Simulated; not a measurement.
# BiSe8Cr2Ag, a composed functional: a self-consistent calculation at fixed positions

Program: an electronic-structure code (development build), plane waves with its own PAW datasets. The cell is a known structure type with other elements put in, at an estimated volume. It was generated, and needn't be a real material.

## Input

Lengths are in Å, energies in eV and positions fractional. Keys for the starting density, mixing and convergence are left out.

```yaml
crystal:
  lattice:
    - [0.0, 6.422845, 0.0]
    - [6.422845, 0.0, 0.0]
    - [3.211423, 3.211423, -7.489651]
  atoms:
    - { symbol: Bi, position: [0.5, 0.5, 0.0] }
    - { symbol: Se, position: [0.2014, 0.3248, 0.8494] }
    - { symbol: Se, position: [0.6752, 0.0508, 0.1506] }
    - { symbol: Se, position: [0.9492, 0.8258, 0.8494] }
    - { symbol: Se, position: [0.1742, 0.7986, 0.1506] }
    - { symbol: Cr, position: [0.0, 0.0, 0.0] }
    - { symbol: Se, position: [0.7886, 0.4021, 0.6616] }
    - { symbol: Se, position: [0.5979, 0.4502, 0.3384] }
    - { symbol: Se, position: [0.5498, 0.9363, 0.6616] }
    - { symbol: Se, position: [0.0637, 0.2114, 0.3384] }
    - { symbol: Ag, position: [0.25, 0.75, 0.5] }
    - { symbol: Cr, position: [0.75, 0.25, 0.5] }
kpoints:
  mp_grid: { grid: [3, 3, 3], shift: [0.0, 0.0, 0.5] }
magnetization:
  spin_polarized: false
scf:
  occupations: { method: fermi_dirac }
  lower_state_search: "off"
hamiltonian:
  pseudopotentials: { kind: paw }
  xc: { exchange: r2scan, correlation: pbe }
basis:
  ecutwfc: 500
```

## Result

- Free energy: -70597.2082 eV per cell, -5883.1007 eV per atom (its zero depends on the PAW datasets)
- Energy extrapolated to zero smearing: -70597.1418 eV per cell
- Valence electrons: 190
- k-points at the start of the run: 6
- Spin: not polarised

Electrons near each atom are the smooth valence density's integral over a sphere (radii in Å: Bi 1.40, Se 1.40, Cr 1.40, Ag 1.40). The spheres may overlap, only waves up to 11 Å⁻¹ are summed, and the values aren't ionic charges.

| Atom | Electrons |
|---|---|
| Bi 1 | 12.49 |
| Se 2 | 15.11 |
| Se 3 | 15.11 |
| Se 4 | 15.11 |
| Se 5 | 15.11 |
| Cr 6 | 14.53 |
| Se 7 | 15.19 |
| Se 8 | 15.19 |
| Se 9 | 15.19 |
| Se 10 | 15.19 |
| Ag 11 | 17.74 |
| Cr 12 | 14.85 |

Long-wave Fourier components of the smooth valence density, as its integral over the cell times exp(-iG·r), in electrons:

| h k l | d, Å | Re | Im |
|---|---|---|---|
| 0 0 1 | 7.490 | -1.13 | 0.00 |
| 0 1 0 | 5.903 | 9.52 | -7.42 |
| 0 1 1 | 5.903 | 9.52 | 7.42 |
| 1 0 0 | 5.903 | 9.52 | 7.42 |
| 1 0 1 | 5.903 | 9.52 | -7.42 |
| 1 1 1 | 4.542 | -8.94 | 0.00 |
| 1 -1 0 | 4.542 | -8.94 | 0.00 |
| 0 1 2 | 3.942 | 19.3 | -14.4 |
| 0 1 -1 | 3.942 | 19.3 | 14.4 |
| 1 0 2 | 3.942 | 19.3 | 14.4 |
| 1 0 -1 | 3.942 | 19.3 | -14.4 |
| 1 1 0 | 3.883 | 48.0 | 0.08 |
| 1 -1 1 | 3.883 | 48.0 | 0.08 |
| 1 -1 -1 | 3.883 | 48.0 | -0.08 |

This state isn't known to be the ground state.
